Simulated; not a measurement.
# Sb8U6, PBE: a self-consistent calculation at fixed positions

Program: an electronic-structure code (development build), plane waves with its own PAW datasets. The cell matches entry 1539257 of the Crystallography Open Database, at 1.004 times its volume per atom.

## Input

Lengths are in Å, energies in eV and positions fractional. Keys for the starting density, mixing and convergence are left out.

```yaml
crystal:
  lattice:
    - [-4.561652, 4.561652, 4.561652]
    - [4.561652, -4.561652, 4.561652]
    - [4.561652, 4.561652, -4.561652]
  atoms:
    - { symbol: Sb, position: [0.166, 0.166, 0.166] }
    - { symbol: Sb, position: [0.834, 0.5, 0.0] }
    - { symbol: Sb, position: [0.5, 0.0, 0.334] }
    - { symbol: Sb, position: [0.0, 0.834, 0.5] }
    - { symbol: Sb, position: [0.334, 0.5, 0.0] }
    - { symbol: Sb, position: [0.666, 0.666, 0.666] }
    - { symbol: Sb, position: [0.0, 0.334, 0.5] }
    - { symbol: Sb, position: [0.5, 0.0, 0.834] }
    - { symbol: U, position: [0.25, 0.625, 0.375] }
    - { symbol: U, position: [0.375, 0.25, 0.625] }
    - { symbol: U, position: [0.75, 0.875, 0.125] }
    - { symbol: U, position: [0.125, 0.75, 0.875] }
    - { symbol: U, position: [0.625, 0.375, 0.25] }
    - { symbol: U, position: [0.875, 0.125, 0.75] }
kpoints:
  mp_grid: { grid: [3, 3, 3], shift: [0.5, 0.5, 0.5] }
magnetization:
  spin_polarized: false
scf:
  occupations: { method: fermi_dirac }
  lower_state_search: "off"
hamiltonian:
  pseudopotentials: { kind: paw }
  xc: pbe
basis:
  ecutwfc: 420
```

## Result

- Free energy: -136421.6508 eV per cell, -9744.4036 eV per atom (its zero depends on the PAW datasets)
- Energy extrapolated to zero smearing: -136420.7089 eV per cell
- Valence electrons: 204
- k-points at the start of the run: 4
- Spin: not polarised

Electrons near each atom are the smooth valence density's integral over a sphere (radii in Å: Sb 1.40, U 1.40). The spheres may overlap, only waves up to 11 Å⁻¹ are summed, and the values aren't ionic charges.

| Atom | Electrons |
|---|---|
| Sb 1 | 13.28 |
| Sb 2 | 13.28 |
| Sb 3 | 13.28 |
| Sb 4 | 13.28 |
| Sb 5 | 13.28 |
| Sb 6 | 13.28 |
| Sb 7 | 13.28 |
| Sb 8 | 13.28 |
| U 9 | 10.86 |
| U 10 | 10.86 |
| U 11 | 10.86 |
| U 12 | 10.86 |
| U 13 | 10.86 |
| U 14 | 10.86 |

Long-wave Fourier components of the smooth valence density, as the integral over the cell of the density times exp(-iG·r), in electrons:

| h k l | d, Å | Re | Im |
|---|---|---|---|
| 0 1 1 | 3.725 | -16.4 | 2.60 |
| 0 1 -2 | 3.725 | -16.4 | 2.60 |
| 0 2 -1 | 3.725 | 16.4 | 2.60 |
| 1 0 1 | 3.725 | -16.4 | 2.60 |
| 1 0 -2 | 3.725 | 16.4 | -2.60 |
| 1 1 0 | 3.725 | -16.4 | 2.60 |
| 1 1 -2 | 3.725 | 16.4 | -2.60 |
| 1 -2 0 | 3.725 | -16.4 | 2.60 |
| 1 -2 1 | 3.725 | 16.4 | -2.60 |
| 2 0 -1 | 3.725 | -16.4 | -2.60 |
| 2 -1 0 | 3.725 | 16.4 | 2.60 |
| 2 -1 -1 | 3.725 | 16.4 | 2.60 |
| 0 0 2 | 3.226 | 7.05 | 0.00 |
| 0 2 0 | 3.226 | 7.05 | 0.00 |

This state isn't known to be the ground state.
